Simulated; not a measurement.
# O4Pr2Rb2, PBE: a self-consistent calculation at fixed positions

Program: an electronic-structure code (development build), plane waves with its own PAW datasets. The cell is a known structure type with other elements put in, at an estimated volume. It was generated, and needn't be a real material.

## Input

Lengths are in Å, energies in eV and positions fractional. Keys for the starting density, mixing and convergence are left out.

```yaml
crystal:
  lattice:
    - [3.40122626, 0.0, 0.0]
    - [-1.70061363, 2.9455502, 0.0]
    - [0.0, 0.0, 13.37683259]
  atoms:
    - { symbol: O, position: [0.3333, 0.6667, 0.0837] }
    - { symbol: O, position: [0.6666, 0.3333, 0.5837] }
    - { symbol: O, position: [0.3333, 0.6667, 0.4163] }
    - { symbol: O, position: [0.6667, 0.3334, 0.9163] }
    - { symbol: Pr, position: [0.0, 0.0, 0.0], spin: 2.0 }
    - { symbol: Pr, position: [0.0, 0.0, 0.5], spin: 2.0 }
    - { symbol: Rb, position: [0.6667, 0.3333, 0.25] }
    - { symbol: Rb, position: [0.3334, 0.6667, 0.75] }
kpoints:
  mp_grid: { grid: [6, 6, 2], shift: [0.0, 0.0, 0.5] }
magnetization:
  spin_polarized: true
scf:
  occupations: { method: cold, width: 0.0154 }
hamiltonian:
  pseudopotentials: { kind: paw }
  xc: pbe
basis:
  ecutwfc: 420
```

## Result

- Free energy: -22682.4761 eV per cell, -2835.3095 eV per atom (its zero depends on the PAW datasets)
- Energy extrapolated to zero smearing: -22682.4762 eV per cell
- Valence electrons: 68
- k-points at the start of the run: 36
- Spin: collinear
- Total spin moment of the cell: about 4.0 μB

Electrons near each atom are the smooth valence density's integral over a sphere (radii in Å: O 0.95, Pr 1.40, Rb 1.40). The spheres may overlap, only waves up to 11 Å⁻¹ are summed, and the values aren't ionic charges. The spin moments are the program's own, from other spheres that don't overlap.

| Atom | Electrons | Spin moment, μB |
|---|---|---|
| O 1 | 5.72 | -0.04 |
| O 2 | 5.72 | -0.04 |
| O 3 | 5.72 | -0.04 |
| O 4 | 5.72 | -0.04 |
| Pr 5 | 10.86 | 1.74 |
| Pr 6 | 10.86 | 1.74 |
| Rb 7 | 7.53 | 0.02 |
| Rb 8 | 7.53 | 0.02 |

Long-wave Fourier components of the smooth valence density, as the integral over the cell of the density times exp(-iG·r), in electrons:

| h k l | d, Å | Re | Im |
|---|---|---|---|
| 0 0 2 | 6.688 | 18.1 | 0.00 |
| 0 0 4 | 3.344 | 12.5 | 0.00 |
| 0 1 0 | 2.946 | -2.10 | 0.00 |
| 1 -1 0 | 2.946 | -2.10 | 0.00 |
| 1 0 0 | 2.946 | -2.10 | 0.00 |
| 0 1 1 | 2.877 | 0.92 | 0.00 |
| 0 1 -1 | 2.877 | -0.93 | 0.00 |
| 1 -1 1 | 2.877 | 0.93 | 0.00 |
| 1 -1 -1 | 2.877 | -0.93 | 0.00 |
| 1 0 1 | 2.877 | -0.93 | 0.00 |
| 1 0 -1 | 2.877 | 0.93 | 0.00 |
| 0 1 2 | 2.696 | 9.11 | 0.00 |
| 0 1 -2 | 2.696 | 9.11 | 0.00 |
| 1 -1 2 | 2.696 | 9.11 | 0.00 |

This state isn't known to be the ground state. An open f shell has many self-consistent states, and a run often ends in a higher one.
